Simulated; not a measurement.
# OBiCa3, r2SCAN: a self-consistent calculation at fixed positions

Program: an electronic-structure code (development build), plane waves with its own PAW datasets. The cell is a crystal's, with a point defect. It was generated, and needn't be a real material.

## Input

Lengths are in Å, energies in eV and positions fractional. Keys for the starting density, mixing and convergence are left out.

```yaml
crystal:
  lattice:
    - [4.834611, 0.02618, 0.068389]
    - [0.02618, 4.854399, 0.042763]
    - [0.068389, 0.042763, 4.753115]
  atoms:
    - { symbol: O, position: [0.487937, 0.504774, 0.49916] }
    - { symbol: Bi, position: [0.006604, 0.00805, 0.018974] }
    - { symbol: Ca, position: [0.014613, 0.516622, 0.512261] }
    - { symbol: Ca, position: [0.473713, 0.97298, 0.510255] }
    - { symbol: Ca, position: [0.508443, 0.501302, 0.992318] }
kpoints:
  mp_grid: { grid: [4, 4, 4], shift: [0.0, 0.5, 0.0] }
magnetization:
  spin_polarized: false
scf:
  occupations: { method: gaussian, width: 0.0212 }
  lower_state_search: "off"
hamiltonian:
  pseudopotentials: { kind: paw }
  xc: r2scan
basis:
  ecutwfc: 500
```

## Result

- Free energy: -18450.3382 eV per cell, -3690.0676 eV per atom (its zero depends on the PAW datasets)
- Energy extrapolated to zero smearing: -18450.3376 eV per cell
- Valence electrons: 51
- k-points at the start of the run: 32
- Spin: not polarised

Electrons near each atom are the smooth valence density's integral over a sphere (radii in Å: O 0.95, Bi 1.40, Ca 1.40). The spheres may overlap, only waves up to 11 Å⁻¹ are summed, and the values aren't ionic charges.

| Atom | Electrons |
|---|---|
| O 1 | 5.70 |
| Bi 2 | 13.04 |
| Ca 3 | 8.56 |
| Ca 4 | 8.56 |
| Ca 5 | 8.56 |

Long-wave Fourier components of the smooth valence density, as its integral over the cell times exp(-iG·r), in electrons:

| h k l | d, Å | Re | Im |
|---|---|---|---|
| 0 1 0 | 4.854 | -1.59 | 1.74 |
| 1 0 0 | 4.833 | -1.37 | -2.47 |
| 0 0 1 | 4.751 | -1.52 | 0.03 |
| 1 1 0 | 3.443 | 8.19 | -1.83 |
| 1 0 1 | 3.437 | 7.72 | 0.67 |
| 0 1 1 | 3.425 | 7.56 | -3.68 |
| 1 -1 0 | 3.407 | 7.69 | 0.29 |
| 0 1 -1 | 3.366 | 7.80 | -0.82 |
| 1 0 -1 | 3.341 | 7.45 | 3.13 |
| 1 1 1 | 2.832 | 18.4 | -1.85 |
| 1 -1 1 | 2.779 | 18.5 | -1.96 |
| 1 -1 -1 | 2.759 | 18.3 | 0.75 |
| 1 1 -1 | 2.745 | 17.8 | 0.85 |
| 0 2 0 | 2.427 | 23.4 | -0.35 |

This state isn't known to be the ground state.
